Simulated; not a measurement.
# H3LiYb, r2SCANh: a self-consistent calculation at fixed positions

Program: an electronic-structure code (development build), plane waves with its own PAW datasets. The cell is a known structure type with other elements put in, at an estimated volume. It was generated, and needn't be a real material.

## Input

Lengths are in Å, energies in eV and positions fractional. Keys for the starting density, mixing and convergence are left out.

```yaml
crystal:
  lattice:
    - [3.634091, 0.0, 0.0]
    - [0.0, 3.634091, 0.0]
    - [0.0, 0.0, 3.634091]
  atoms:
    - { symbol: H, position: [0.5, 0.0, 0.0], spin: 0.0 }
    - { symbol: H, position: [0.0, 0.5, 0.0], spin: 0.0 }
    - { symbol: H, position: [0.0, 0.0, 0.5], spin: 0.0 }
    - { symbol: Li, position: [0.0, 0.0, 0.0], spin: 0.0 }
    - { symbol: Yb, position: [0.5, 0.5, 0.5], spin: 1.0 }
kpoints:
  mp_grid: { grid: [3, 3, 3], shift: [0, 0, 0] }
magnetization:
  spin_polarized: true
scf:
  occupations: { method: fermi_dirac }
hamiltonian:
  pseudopotentials: { kind: paw }
  xc: r2scanh
basis:
  ecutwfc: 500
```

## Result

The hybrid ran on the mesh above. Its free energy and density were then corrected to a 5×5×5 mesh, by adding the change that an r2SCAN run showed between the two meshes.

- Free energy: -14059.4098 eV per cell, -2811.8820 eV per atom (its zero depends on the PAW datasets)
- Valence electrons: 30
- k-points at the start of the run: 4
- Spin: collinear, with every site's spin moment under 0.01 μB

Electrons near each atom are the smooth valence density's integral over a sphere (radii in Å: H 0.66, Li 1.40, Yb 1.40). The spheres may overlap, only waves up to 11 Å⁻¹ are summed, and the values aren't ionic charges.

| Atom | Electrons |
|---|---|
| H 1 | 0.67 |
| H 2 | 0.67 |
| H 3 | 0.67 |
| Li 4 | 3.34 |
| Yb 5 | 22.04 |

Long-wave Fourier components of the smooth valence density, as its integral over the cell times exp(-iG·r), in electrons:

| h k l | d, Å | Re | Im |
|---|---|---|---|
| 0 0 1 | 3.634 | -15.2 | 0.00 |
| 0 1 0 | 3.634 | -15.2 | 0.00 |
| 1 0 0 | 3.634 | -15.2 | 0.00 |
| 0 1 1 | 2.570 | 16.0 | 0.00 |
| 0 1 -1 | 2.570 | 16.0 | 0.00 |
| 1 0 1 | 2.570 | 16.0 | 0.00 |
| 1 0 -1 | 2.570 | 16.0 | 0.00 |
| 1 1 0 | 2.570 | 16.0 | 0.00 |
| 1 -1 0 | 2.570 | 16.0 | 0.00 |
| 1 1 1 | 2.098 | -12.7 | 0.00 |
| 1 1 -1 | 2.098 | -12.7 | 0.00 |
| 1 -1 1 | 2.098 | -12.7 | 0.00 |
| 1 -1 -1 | 2.098 | -12.7 | 0.00 |
| 0 0 2 | 1.817 | 13.4 | 0.00 |

This state isn't known to be the ground state.
